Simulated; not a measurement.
# Ga9K3, BLYP: a self-consistent calculation at fixed positions

Program: an electronic-structure code (development build), plane waves with its own PAW datasets. The cell matches entry 1523230 of the Crystallography Open Database, at 1.005 times its volume per atom.

## Input

Lengths are in Å, energies in eV and positions fractional. Keys for the starting density, mixing and convergence are left out.

```yaml
crystal:
  lattice:
    - [0.0, 6.289112, 0.0]
    - [6.289112, 0.0, 0.0]
    - [3.144556, 3.144556, -7.412597]
  atoms:
    - { symbol: Ga, position: [0.3931, 0.6985, 0.2138] }
    - { symbol: Ga, position: [0.3015, 0.6069, 0.7862] }
    - { symbol: Ga, position: [0.3931, 0.0877, 0.2138] }
    - { symbol: Ga, position: [0.9123, 0.6069, 0.7862] }
    - { symbol: Ga, position: [0.2217, 0.428, 0.5566] }
    - { symbol: Ga, position: [0.572, 0.7783, 0.4434] }
    - { symbol: Ga, position: [0.2217, 0.0154, 0.5566] }
    - { symbol: Ga, position: [0.9846, 0.7783, 0.4434] }
    - { symbol: K, position: [0.8725, 0.3725, 0.255] }
    - { symbol: K, position: [0.6275, 0.1275, 0.745] }
    - { symbol: K, position: [0.0, 0.0, 0.0] }
    - { symbol: Ga, position: [0.5, 0.5, 0.0] }
kpoints:
  mp_grid: { grid: [3, 3, 3], shift: [0.0, 0.0, 0.0] }
magnetization:
  spin_polarized: false
scf:
  occupations: { method: fermi_dirac }
  lower_state_search: "off"
hamiltonian:
  pseudopotentials: { kind: paw }
  xc: blyp
basis:
  ecutwfc: 420
```

## Result

- Free energy: -38768.0932 eV per cell, -3230.6744 eV per atom (its zero depends on the PAW datasets)
- Energy extrapolated to zero smearing: -38768.0559 eV per cell
- Valence electrons: 144
- k-points at the start of the run: 6
- Spin: not polarised

Electrons near each atom are the smooth valence density's integral over a sphere (radii in Å: Ga 1.40, K 1.40). The spheres may overlap, only waves up to 11 Å⁻¹ are summed, and the values aren't ionic charges.

| Atom | Electrons |
|---|---|
| Ga 1 | 12.09 |
| Ga 2 | 12.09 |
| Ga 3 | 12.09 |
| Ga 4 | 12.09 |
| Ga 5 | 12.03 |
| Ga 6 | 12.03 |
| Ga 7 | 12.03 |
| Ga 8 | 12.03 |
| K 9 | 7.87 |
| K 10 | 7.87 |
| K 11 | 7.87 |
| Ga 12 | 12.21 |

Long-wave Fourier components of the smooth valence density, as its integral over the cell times exp(-iG·r), in electrons:

| h k l | d, Å | Re | Im |
|---|---|---|---|
| 0 0 1 | 7.413 | -14.9 | 0.00 |
| 0 1 0 | 5.790 | -11.1 | 25.6 |
| 0 1 1 | 5.790 | -11.1 | -25.6 |
| 1 0 0 | 5.790 | -11.1 | -25.6 |
| 1 0 1 | 5.790 | -11.1 | 25.6 |
| 1 1 1 | 4.447 | 1.33 | 0.00 |
| 1 -1 0 | 4.447 | 1.33 | 0.00 |
| 0 1 2 | 3.886 | -11.8 | -3.97 |
| 0 1 -1 | 3.886 | -11.8 | 3.97 |
| 1 0 2 | 3.886 | -11.8 | 3.97 |
| 1 0 -1 | 3.886 | -11.8 | -3.97 |
| 1 1 0 | 3.813 | 2.93 | 0.00 |
| 1 1 2 | 3.813 | 2.93 | 0.00 |
| 1 -1 1 | 3.813 | 2.93 | 0.00 |

This state isn't known to be the ground state.
